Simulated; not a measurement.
# O2Cl2Ti2, a composed functional: a self-consistent calculation at fixed positions

Program: an electronic-structure code (development build), plane waves with its own PAW datasets. The cell is strained, with displaced atoms. It was generated, and needn't be a real material.

## Input

Lengths are in Å, energies in eV and positions fractional. Keys for the starting density, mixing and convergence are left out.

```yaml
crystal:
  lattice:
    - [3.825024, -0.007447, 0.069556]
    - [-0.006611, 3.538094, -0.002637]
    - [0.147803, -0.006312, 8.232705]
  atoms:
    - { symbol: O, position: [0.782259, 0.734537, 0.931266] }
    - { symbol: O, position: [0.232222, 0.296206, 0.057275] }
    - { symbol: Cl, position: [0.268148, 0.249293, 0.654311] }
    - { symbol: Cl, position: [0.789647, 0.748568, 0.31882] }
    - { symbol: Ti, position: [0.297713, 0.773721, 0.863723] }
    - { symbol: Ti, position: [0.714141, 0.277563, 0.09421] }
kpoints:
  mp_grid: { grid: [3, 3, 1], shift: [0, 0, 0] }
magnetization:
  spin_polarized: false
scf:
  occupations: { method: gaussian, width: 0.0155 }
hamiltonian:
  pseudopotentials: { kind: paw }
  xc:
    exchange: hjs_pbesol
    correlation: pbesol
    exx: { coeff: 0.278, omega: 0.151 }
basis:
  ecutwfc: 420
```

## Result

The hybrid ran on the mesh above. Its free energy and density were then corrected to a 5×5×3 mesh, by adding the change that a PBEsol run showed between the two meshes.

- Free energy: -8232.3721 eV per cell, -1372.0620 eV per atom (its zero depends on the PAW datasets)
- Valence electrons: 50
- k-points at the start of the run: 5
- Spin: not polarised

Electrons near each atom are the smooth valence density's integral over a sphere (radii in Å: O 0.95, Cl 1.28, Ti 1.40). The spheres may overlap, only waves up to 11 Å⁻¹ are summed, and the values aren't ionic charges.

| Atom | Electrons |
|---|---|
| O 1 | 5.75 |
| O 2 | 5.75 |
| Cl 3 | 6.23 |
| Cl 4 | 6.19 |
| Ti 5 | 10.96 |
| Ti 6 | 11.14 |

Long-wave Fourier components of the smooth valence density, as its integral over the cell times exp(-iG·r), in electrons:

| h k l | d, Å | Re | Im |
|---|---|---|---|
| 0 0 1 | 8.229 | 20.6 | 1.97 |
| 0 0 2 | 4.114 | 4.39 | 0.33 |
| 1 0 0 | 3.823 | -2.16 | -0.06 |
| 0 1 0 | 3.538 | -2.13 | 0.21 |
| 1 0 1 | 3.516 | 11.8 | -0.05 |
| 1 0 -1 | 3.420 | -15.0 | 3.72 |
| 0 1 -1 | 3.252 | 4.46 | -2.60 |
| 0 1 1 | 3.249 | -8.54 | 1.24 |
| 1 0 2 | 2.853 | 1.46 | 2.79 |
| 1 0 -2 | 2.752 | -1.20 | 1.52 |
| 0 0 3 | 2.743 | 2.13 | -0.99 |
| 0 1 -2 | 2.684 | 21.3 | -6.93 |
| 0 1 2 | 2.681 | -24.6 | -2.02 |
| 1 -1 0 | 2.602 | 0.91 | -2.18 |

This state isn't known to be the ground state.
